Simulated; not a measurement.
# NdBi2O4Cl, r2SCAN +U: a self-consistent calculation at fixed positions

Program: an electronic-structure code (development build), plane waves with its own PAW datasets. The cell is a slab in vacuum. It was generated, and needn't be a real material.

## Input

Lengths are in Å, energies in eV and positions fractional. Keys for the starting density, mixing and convergence are left out.

```yaml
crystal:
  lattice:
    - [8.892685, 0.0, 0.0]
    - [0.046924, -3.726582, 0.0]
    - [0.0, 0.0, 18.99100825]
  atoms:
    - { symbol: Nd, position: [0.008396, 0.035408, 0.55224033], spin: 3.0 }
    - { symbol: Bi, position: [0.711644, 0.521871, 0.45008132] }
    - { symbol: Bi, position: [0.291601, 0.525543, 0.4485346] }
    - { symbol: O, position: [0.846479, 0.99747, 0.45040963] }
    - { symbol: O, position: [0.850964, 0.531594, 0.54854825] }
    - { symbol: O, position: [0.163726, 0.020888, 0.44758024] }
    - { symbol: O, position: [0.17181, 0.515786, 0.54471043] }
    - { symbol: Cl, position: [0.49477, 0.0043, 0.55241976] }
kpoints:
  mp_grid: { grid: [2, 5, 1], shift: [0.5, 0.0, 0.0] }
magnetization:
  spin_polarized: true
scf:
  occupations: { method: fermi_dirac }
hamiltonian:
  pseudopotentials: { kind: paw }
  xc: r2scan
  hubbard:
    projectors: all-electron-ortho-atomic
    sites: [{ species: Nd, l: f, u_eff: 5.89 }]
efield:
  axis: 3
  dipole_correction: true
basis:
  ecutwfc: 500
```

## Result

- Free energy: -35527.4221 eV per cell, -4440.9278 eV per atom (its zero depends on the PAW datasets)
- Energy extrapolated to zero smearing: -35527.4221 eV per cell
- Valence electrons: 75
- k-points at the start of the run: 5
- Spin: collinear
- Total spin moment of the cell: about 3.0 μB

Electrons near each atom are the smooth valence density's integral over a sphere (radii in Å: Nd 1.40, Bi 1.40, O 0.95, Cl 1.28). The spheres may overlap, only waves up to 11 Å⁻¹ are summed, and the values aren't ionic charges. The spin moments are the program's own, from other spheres that don't overlap.

| Atom | Electrons | Spin moment, μB |
|---|---|---|
| Nd 1 | 11.49 | 2.90 |
| Bi 2 | 12.65 | 0.00 |
| Bi 3 | 12.76 | 0.00 |
| O 4 | 5.64 | -0.01 |
| O 5 | 5.66 | -0.02 |
| O 6 | 5.67 | -0.01 |
| O 7 | 5.70 | -0.02 |
| Cl 8 | 6.12 | 0.00 |

Eigenvalues of the Hubbard occupation matrices (spin up; spin down):

- Nd 1 4f: 0.01 0.01 0.01 0.03 1.00 1.00 1.00; 0.00 0.01 0.01 0.01 0.01 0.01 0.03

Long-wave Fourier components of the smooth valence density, as its integral over the cell times exp(-iG·r), in electrons:

| h k l | d, Å | Re | Im |
|---|---|---|---|
| 0 0 1 | 18.991 | -70.2 | -2.80 |
| 0 0 2 | 9.495 | 56.9 | 5.03 |
| 1 0 0 | 8.892 | 11.7 | -1.47 |
| 1 0 1 | 8.053 | -11.1 | 4.80 |
| 1 0 -1 | 8.053 | -11.1 | -2.11 |
| 1 0 2 | 6.490 | 9.24 | -7.32 |
| 1 0 -2 | 6.490 | 9.40 | 5.29 |
| 0 0 3 | 6.330 | -38.1 | -6.35 |
| 1 0 3 | 5.157 | -6.39 | 8.68 |
| 1 0 -3 | 5.157 | -6.87 | -7.55 |
| 0 0 4 | 4.748 | 17.6 | 6.65 |
| 2 0 0 | 4.446 | -13.2 | 0.73 |
| 2 0 1 | 4.329 | 12.6 | 9.57 |
| 2 0 -1 | 4.329 | 12.4 | -10.9 |

This state isn't known to be the ground state. An open f shell has many self-consistent states, and a run often ends in a higher one.
